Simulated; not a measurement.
# Sn8Ru2Eu2, r2SCAN: a self-consistent calculation at fixed positions

Program: an electronic-structure code (development build), plane waves with its own PAW datasets. The cell is a known structure type with other elements put in, then strained and with its atoms displaced. It was generated, and needn't be a real material.

## Input

Lengths are in Å, energies in eV and positions fractional. Keys for the starting density, mixing and convergence are left out.

```yaml
crystal:
  lattice:
    - [-0.025618, 7.121334, 0.022323]
    - [7.062352, -0.025618, -0.023547]
    - [3.538214, 3.529042, -5.953742]
  atoms:
    - { symbol: Sn, position: [0.698407, 0.50479, 0.277203] }
    - { symbol: Sn, position: [0.514156, 0.028175, 0.260706] }
    - { symbol: Sn, position: [0.01107, 0.189964, 0.317031] }
    - { symbol: Sn, position: [0.181057, 0.707367, 0.287271] }
    - { symbol: Sn, position: [0.834145, 0.296568, 0.715801] }
    - { symbol: Sn, position: [0.984314, 0.789884, 0.727703] }
    - { symbol: Sn, position: [0.485586, 0.973745, 0.731565] }
    - { symbol: Sn, position: [0.279402, 0.455471, 0.750076] }
    - { symbol: Ru, position: [0.233568, 0.264203, 0.515241] }
    - { symbol: Ru, position: [0.762187, 0.746298, 0.491922] }
    - { symbol: Eu, position: [0.998056, 0.002679, 0.984207] }
    - { symbol: Eu, position: [0.509878, 0.504228, 0.992807] }
kpoints:
  mp_grid: { grid: [3, 3, 3], shift: [0.0, 0.5, 0.5] }
magnetization:
  spin_polarized: false
scf:
  occupations: { method: fermi_dirac }
  lower_state_search: standard
hamiltonian:
  pseudopotentials: { kind: paw }
  xc: r2scan
basis:
  ecutwfc: 500
```

## Result

- Free energy: -77637.8700 eV per cell, -6469.8225 eV per atom (its zero depends on the PAW datasets)
- Energy extrapolated to zero smearing: -77637.7057 eV per cell
- Valence electrons: 178
- k-points at the start of the run: 14
- Spin: not polarised

Electrons near each atom are the smooth valence density's integral over a sphere (radii in Å: Sn 1.40, Ru 1.40, Eu 1.40). The spheres may overlap, only waves up to 11 Å⁻¹ are summed, and the values aren't ionic charges.

| Atom | Electrons |
|---|---|
| Sn 1 | 12.20 |
| Sn 2 | 12.18 |
| Sn 3 | 12.22 |
| Sn 4 | 12.25 |
| Sn 5 | 12.33 |
| Sn 6 | 12.25 |
| Sn 7 | 12.18 |
| Sn 8 | 12.23 |
| Ru 9 | 15.11 |
| Ru 10 | 14.95 |
| Eu 11 | 14.93 |
| Eu 12 | 14.86 |

Long-wave Fourier components of the smooth valence density, as its integral over the cell times exp(-iG·r), in electrons:

| h k l | d, Å | Re | Im |
|---|---|---|---|
| 1 0 0 | 6.128 | 7.64 | 0.49 |
| 1 0 1 | 6.095 | -4.22 | 4.00 |
| 0 1 1 | 6.092 | 3.13 | 2.13 |
| 0 1 0 | 6.056 | -0.71 | -2.34 |
| 0 0 1 | 5.953 | -15.5 | 3.80 |
| 1 -1 0 | 5.032 | 26.3 | 0.85 |
| 1 1 1 | 4.996 | 27.7 | -2.11 |
| 1 -1 -1 | 3.861 | 9.68 | -4.91 |
| 1 1 2 | 3.828 | 6.40 | 4.76 |
| 1 1 0 | 3.826 | 1.39 | -0.67 |
| 1 -1 1 | 3.826 | -2.99 | 0.79 |
| 2 0 1 | 3.561 | 11.1 | 2.27 |
| 0 2 1 | 3.531 | 16.4 | -2.27 |
| 1 0 -1 | 3.476 | -10.2 | -3.67 |

This state isn't known to be the ground state.
